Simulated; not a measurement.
# MgAlF5, r2SCAN: a self-consistent calculation at fixed positions

Program: an electronic-structure code (development build), plane waves with its own PAW datasets. The cell is strained, with displaced atoms. It was generated, and needn't be a real material.

## Input

Lengths are in Å, energies in eV and positions fractional. Keys for the starting density, mixing and convergence are left out.

```yaml
crystal:
  lattice:
    - [0.006173, -0.001904, 3.467909]
    - [3.556786, -2.987393, 1.741931]
    - [3.551804, 2.988808, -1.729267]
  atoms:
    - { symbol: Mg, position: [0.978549, 0.005946, 0.994549] }
    - { symbol: Al, position: [0.999222, 0.489292, 0.482793] }
    - { symbol: F, position: [0.969944, 0.742172, 0.739606] }
    - { symbol: F, position: [0.016749, 0.272216, 0.241879] }
    - { symbol: F, position: [0.48066, 0.510166, 0.49621] }
    - { symbol: F, position: [0.706236, 0.797726, 0.218121] }
    - { symbol: F, position: [0.310354, 0.213727, 0.795693] }
kpoints:
  mp_grid: { grid: [6, 4, 4], shift: [0.0, 0.5, 0.0] }
magnetization:
  spin_polarized: false
scf:
  occupations: { method: fermi_dirac, width: 0.0183 }
  lower_state_search: "off"
hamiltonian:
  pseudopotentials: { kind: paw }
  xc: r2scan
basis:
  ecutwfc: 500
```

## Result

- Free energy: -6527.1809 eV per cell, -932.4544 eV per atom (its zero depends on the PAW datasets)
- Energy extrapolated to zero smearing: -6527.1809 eV per cell
- Valence electrons: 48
- k-points at the start of the run: 48
- Spin: not polarised

Electrons near each atom are the smooth valence density's integral over a sphere (radii in Å: Mg 1.40, Al 1.40, F 0.96). The spheres may overlap, only waves up to 11 Å⁻¹ are summed, and the values aren't ionic charges.

| Atom | Electrons |
|---|---|
| Mg 1 | 9.86 |
| Al 2 | 6.26 |
| F 3 | 6.85 |
| F 4 | 6.90 |
| F 5 | 6.91 |
| F 6 | 6.86 |
| F 7 | 6.85 |

Long-wave Fourier components of the smooth valence density, as its integral over the cell times exp(-iG·r), in electrons:

| h k l | d, Å | Re | Im |
|---|---|---|---|
| 0 0 1 | 4.574 | 3.54 | -0.11 |
| 0 1 0 | 4.573 | 2.67 | 0.01 |
| 0 1 1 | 3.554 | 14.0 | -1.22 |
| 1 1 0 | 3.121 | -1.70 | 2.03 |
| 1 0 -1 | 3.112 | 2.57 | 1.42 |
| 1 1 -1 | 3.001 | 10.7 | -0.35 |
| 1 0 0 | 2.998 | 9.30 | 0.93 |
| 0 1 -1 | 2.987 | 14.3 | -2.22 |
| 1 2 0 | 2.296 | -8.88 | 1.06 |
| 1 1 1 | 2.295 | -10.1 | 0.34 |
| 1 0 -2 | 2.290 | -8.92 | 0.66 |
| 1 -1 -1 | 2.288 | -10.7 | -0.25 |
| 0 0 2 | 2.287 | -6.39 | 0.33 |
| 0 2 0 | 2.286 | -6.10 | 0.36 |

This state isn't known to be the ground state.
